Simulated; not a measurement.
# TmS, r2SCAN +U: a self-consistent calculation at fixed positions

Program: an electronic-structure code (development build), plane waves with its own PAW datasets. The cell is a known structure type with other elements put in, then strained and with its atoms displaced. It was generated, and needn't be a real material.

## Input

Lengths are in Å, energies in eV and positions fractional. Keys for the starting density, mixing and convergence are left out.

```yaml
crystal:
  lattice:
    - [0.002571, 2.751319, 2.750231]
    - [2.725728, 0.010725, 2.742077]
    - [2.724929, 2.742366, 0.011524]
  atoms:
    - { symbol: Tm, position: [0.489918, 0.510773, 0.472428], spin: 2.0 }
    - { symbol: S, position: [0.05343, 0.948248, 0.996357] }
kpoints:
  mp_grid: { grid: [6, 6, 6], shift: [0.5, 0.0, 0.0] }
magnetization:
  spin_polarized: true
scf:
  occupations: { method: methfessel_paxton, width: 0.037 }
hamiltonian:
  pseudopotentials: { kind: paw }
  xc: r2scan
  hubbard:
    projectors: all-electron-ortho-atomic
    sites: [{ species: Tm, l: f, u_eff: 5.99 }]
basis:
  ecutwfc: 500
```

## Result

- Free energy: -13832.5534 eV per cell, -6916.2767 eV per atom (its zero depends on the PAW datasets)
- Energy extrapolated to zero smearing: -13832.5534 eV per cell
- Valence electrons: 29
- k-points at the start of the run: 108
- Spin: collinear
- Total spin moment of the cell: about 1.0 μB

Electrons near each atom are the smooth valence density's integral over a sphere (radii in Å: Tm 1.40, S 1.32). The spheres may overlap, only waves up to 11 Å⁻¹ are summed, and the values aren't ionic charges. The spin moments are the program's own, from other spheres that don't overlap.

| Atom | Electrons | Spin moment, μB |
|---|---|---|
| Tm 1 | 21.15 | 1.03 |
| S 2 | 5.59 | -0.01 |

Eigenvalues of the Hubbard occupation matrices (spin up; spin down):

- Tm 1 4f: 0.99 0.99 0.99 0.99 0.99 1.00 1.00; 0.00 0.98 0.98 0.98 0.99 0.99 0.99

Long-wave Fourier components of the smooth valence density, as the integral over the cell of the density times exp(-iG·r), in electrons:

| h k l | d, Å | Re | Im |
|---|---|---|---|
| 1 1 1 | 3.168 | -13.2 | -2.73 |
| 1 0 0 | 3.164 | -13.6 | -2.03 |
| 0 1 0 | 3.151 | -13.5 | 2.07 |
| 0 0 1 | 3.150 | -13.2 | -2.76 |
| 1 0 1 | 2.741 | 16.8 | 2.80 |
| 1 1 0 | 2.740 | 17.4 | -0.09 |
| 0 1 1 | 2.724 | 17.1 | 2.37 |
| 2 1 1 | 1.945 | 11.7 | 2.40 |
| 1 2 1 | 1.933 | 11.9 | 1.37 |
| 1 1 2 | 1.933 | 11.3 | 3.82 |
| 1 -1 0 | 1.932 | 11.7 | 1.07 |
| 0 1 -1 | 1.931 | 11.6 | -2.50 |
| 1 0 -1 | 1.931 | 11.9 | -1.48 |
| 2 1 2 | 1.656 | -8.62 | -3.80 |

This state isn't known to be the ground state. An open f shell has many self-consistent states, and a run often ends in a higher one.
